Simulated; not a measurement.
# Br4Se4, a composed functional: a self-consistent calculation at fixed positions

Program: an electronic-structure code (development build), plane waves with its own PAW datasets. The cell is a known structure type with other elements put in, then strained and with its atoms displaced. It was generated, and needn't be a real material.

## Input

Lengths are in Å, energies in eV and positions fractional. Keys for the starting density, mixing and convergence are left out.

```yaml
crystal:
  lattice:
    - [-13.801483, 0.172629, 0.192872]
    - [0.005937, -3.479976, 2.492236]
    - [-0.080927, 3.620088, 2.673567]
  atoms:
    - { symbol: Br, position: [0.839184, 0.932671, 0.038896] }
    - { symbol: Br, position: [0.161833, 0.052136, 0.950105] }
    - { symbol: Br, position: [0.661555, 0.45188, 0.558731] }
    - { symbol: Br, position: [0.336255, 0.553014, 0.451445] }
    - { symbol: Se, position: [0.956035, 0.187938, 0.412679] }
    - { symbol: Se, position: [0.048274, 0.412913, 0.197787] }
    - { symbol: Se, position: [0.543301, 0.677755, 0.897178] }
    - { symbol: Se, position: [0.454328, 0.896074, 0.685444] }
kpoints:
  mp_grid: { grid: [2, 5, 4], shift: [0.0, 0.0, 0.5] }
magnetization:
  spin_polarized: false
scf:
  occupations: { method: fermi_dirac }
  lower_state_search: "off"
hamiltonian:
  pseudopotentials: { kind: paw }
  xc: { exchange: pbe, correlation: vwn5 }
basis:
  ecutwfc: 420
```

## Result

- Free energy: -33321.8624 eV per cell, -4165.2328 eV per atom (its zero depends on the PAW datasets)
- Energy extrapolated to zero smearing: -33321.8623 eV per cell
- Valence electrons: 92
- k-points at the start of the run: 20
- Spin: not polarised

Electrons near each atom are the smooth valence density's integral over a sphere (radii in Å: Br 1.40, Se 1.40). The spheres may overlap, only waves up to 11 Å⁻¹ are summed, and the values aren't ionic charges.

| Atom | Electrons |
|---|---|
| Br 1 | 6.08 |
| Br 2 | 6.18 |
| Br 3 | 6.20 |
| Br 4 | 6.16 |
| Se 5 | 15.43 |
| Se 6 | 15.56 |
| Se 7 | 15.60 |
| Se 8 | 15.56 |

Long-wave Fourier components of the smooth valence density, as its integral over the cell times exp(-iG·r), in electrons:

| h k l | d, Å | Re | Im |
|---|---|---|---|
| 1 0 0 | 13.794 | 0.00 | -0.69 |
| 2 0 0 | 6.897 | 38.6 | -0.28 |
| 3 0 0 | 4.598 | -0.61 | -0.80 |
| 0 0 1 | 4.279 | -1.45 | 1.24 |
| 1 0 1 | 4.131 | -3.78 | -36.3 |
| 0 1 0 | 4.072 | -1.62 | 1.30 |
| 1 0 -1 | 4.045 | -1.98 | 36.2 |
| 1 1 0 | 3.914 | -1.79 | -35.0 |
| 1 -1 0 | 3.897 | -1.73 | 35.0 |
| 2 0 1 | 3.698 | -2.63 | -14.4 |
| 2 0 -1 | 3.577 | 0.15 | -15.3 |
| 0 1 -1 | 3.546 | 21.2 | 0.44 |
| 2 1 0 | 3.519 | -1.38 | 16.3 |
| 2 -1 0 | 3.494 | -0.35 | 15.1 |

This state isn't known to be the ground state.
